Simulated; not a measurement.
# Bi2O4BrEr, PBE: a self-consistent calculation at fixed positions

Program: an electronic-structure code (development build), plane waves with its own PAW datasets. The cell is strained, with displaced atoms. It was generated, and needn't be a real material.

## Input

Lengths are in Å, energies in eV and positions fractional. Keys for the starting density, mixing and convergence are left out.

```yaml
crystal:
  lattice:
    - [3.994413, 0.065737, 0.07756]
    - [0.065737, 3.915386, -0.007505]
    - [0.183702, -0.017775, 9.202262]
  atoms:
    - { symbol: Bi, position: [0.51352, 0.504073, 0.74676] }
    - { symbol: Bi, position: [0.502609, 0.496594, 0.252306] }
    - { symbol: O, position: [0.485948, 0.954488, 0.856987] }
    - { symbol: O, position: [0.979144, 0.507788, 0.840228] }
    - { symbol: O, position: [0.493488, 0.969361, 0.135023] }
    - { symbol: O, position: [0.039187, 0.470208, 0.153055] }
    - { symbol: Br, position: [0.978393, 0.031934, 0.502356] }
    - { symbol: Er, position: [0.014358, 0.96639, 0.010828] }
kpoints:
  mp_grid: { grid: [5, 5, 2], shift: [0.0, 0.5, 0.0] }
magnetization:
  spin_polarized: false
scf:
  occupations: { method: fermi_dirac }
  lower_state_search: "off"
hamiltonian:
  pseudopotentials: { kind: paw }
  xc: pbe
basis:
  ecutwfc: 420
```

## Result

- Free energy: -41935.6100 eV per cell, -5241.9512 eV per atom (its zero depends on the PAW datasets)
- Energy extrapolated to zero smearing: -41935.3041 eV per cell
- Valence electrons: 83
- k-points at the start of the run: 26
- Spin: not polarised

Electrons near each atom are the smooth valence density's integral over a sphere (radii in Å: Bi 1.40, O 0.95, Br 1.40, Er 1.40). The spheres may overlap, only waves up to 11 Å⁻¹ are summed, and the values aren't ionic charges.

| Atom | Electrons |
|---|---|
| Bi 1 | 12.90 |
| Bi 2 | 12.79 |
| O 3 | 5.72 |
| O 4 | 5.70 |
| O 5 | 5.72 |
| O 6 | 5.73 |
| Br 7 | 6.04 |
| Er 8 | 20.02 |

Long-wave Fourier components of the smooth valence density, as its integral over the cell times exp(-iG·r), in electrons:

| h k l | d, Å | Re | Im |
|---|---|---|---|
| 0 0 1 | 9.197 | 27.8 | -0.94 |
| 0 0 2 | 4.598 | -5.22 | -2.94 |
| 1 0 0 | 3.990 | 1.11 | -1.19 |
| 0 1 0 | 3.914 | 0.71 | 4.41 |
| 1 0 1 | 3.715 | 9.66 | -3.77 |
| 1 0 -1 | 3.609 | 13.7 | -1.79 |
| 0 1 -1 | 3.607 | 14.7 | 6.43 |
| 0 1 1 | 3.595 | 11.6 | 4.15 |
| 1 0 2 | 3.075 | 30.1 | -3.38 |
| 0 0 3 | 3.066 | -4.58 | -4.03 |
| 0 1 -2 | 2.987 | 35.3 | 4.26 |
| 0 1 2 | 2.973 | 33.2 | 0.30 |
| 1 0 -2 | 2.957 | 32.1 | 0.44 |
| 1 1 0 | 2.842 | 14.1 | -1.95 |

This state isn't known to be the ground state.
